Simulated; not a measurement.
# Os8, PBE: a self-consistent calculation at fixed positions

Program: an electronic-structure code (development build), plane waves with its own PAW datasets. The cell is a known structure type with other elements put in, at an estimated volume. It was generated, and needn't be a real material.

## Input

Lengths are in Å, energies in eV and positions fractional. Keys for the starting density, mixing and convergence are left out.

```yaml
crystal:
  lattice:
    - [0.0, 4.45943713, 0.0]
    - [2.57465844, 0.0, 0.0]
    - [0.0, 0.0, 8.92058561]
  atoms:
    - { symbol: Os, position: [0.33335, 0.99995, 0.25], spin: 2, spin_axis: [0.77543, 0.36971, -0.51187] }
    - { symbol: Os, position: [0.83335, 0.49995, 0.25], spin: 2, spin_axis: [0.07679, -0.97049, 0.2286] }
    - { symbol: Os, position: [0.16665, 0.49995, 0.75], spin: 2, spin_axis: [-0.07675, 0.33456, -0.93924] }
    - { symbol: Os, position: [0.66665, 0.99995, 0.75], spin: 2, spin_axis: [0.36026, -0.60696, 0.70839] }
    - { symbol: Os, position: [0.0, 0.0, 0.0], spin: 2, spin_axis: [-0.40294, 0.90387, 0.14374] }
    - { symbol: Os, position: [0.5, 0.5, 0.0], spin: 2, spin_axis: [-0.60546, -0.10137, -0.78939] }
    - { symbol: Os, position: [0.0, 0.0, 0.5], spin: 2, spin_axis: [0.77995, -0.16056, -0.60489] }
    - { symbol: Os, position: [0.5, 0.5, 0.5], spin: 2, spin_axis: [-0.62065, -0.60655, 0.49688] }
kpoints:
  mp_grid: { grid: [4, 7, 2], shift: [0.0, 0.0, 0.5] }
magnetization:
  noncollinear: true
  spin_orbit: false
scf:
  occupations: { method: fermi_dirac, width: 0.012 }
hamiltonian:
  pseudopotentials: { kind: paw }
  xc: pbe
basis:
  ecutwfc: 420
```

## Result

- Free energy: -91072.2978 eV per cell, -11384.0372 eV per atom (its zero depends on the PAW datasets)
- Energy extrapolated to zero smearing: -91072.2938 eV per cell
- Valence electrons: 128
- k-points at the start of the run: 56
- Spin: spinor wavefunctions, with every site's spin moment under 0.01 μB

Electrons near each atom are the smooth valence density's integral over a sphere (radii in Å: Os 1.40). The spheres may overlap, only waves up to 11 Å⁻¹ are summed, and the values aren't ionic charges.

| Atom | Electrons |
|---|---|
| Os 1 | 15.60 |
| Os 2 | 15.60 |
| Os 3 | 15.60 |
| Os 4 | 15.60 |
| Os 5 | 15.60 |
| Os 6 | 15.60 |
| Os 7 | 15.60 |
| Os 8 | 15.60 |

Long-wave Fourier components of the smooth valence density, as its integral over the cell times exp(-iG·r), in electrons:

| h k l | d, Å | Re | Im |
|---|---|---|---|
| 0 0 4 | 2.230 | 49.3 | 0.00 |
| 1 1 0 | 2.230 | 12.2 | 0.00 |
| 1 -1 0 | 2.230 | 12.2 | 0.00 |
| 2 0 0 | 2.230 | 12.2 | 0.00 |
| 1 1 1 | 2.163 | -20.1 | -0.01 |
| 1 1 -1 | 2.163 | 20.1 | 0.01 |
| 1 -1 1 | 2.163 | -20.1 | 0.01 |
| 1 -1 -1 | 2.163 | 20.1 | -0.01 |
| 2 0 1 | 2.163 | 20.2 | 0.00 |
| 2 0 -1 | 2.163 | -20.2 | 0.00 |
| 1 1 2 | 1.994 | 30.2 | 0.00 |
| 1 1 -2 | 1.994 | 30.2 | 0.00 |
| 1 -1 2 | 1.994 | 30.2 | 0.00 |
| 1 -1 -2 | 1.994 | 30.2 | 0.00 |

This state isn't known to be the ground state.
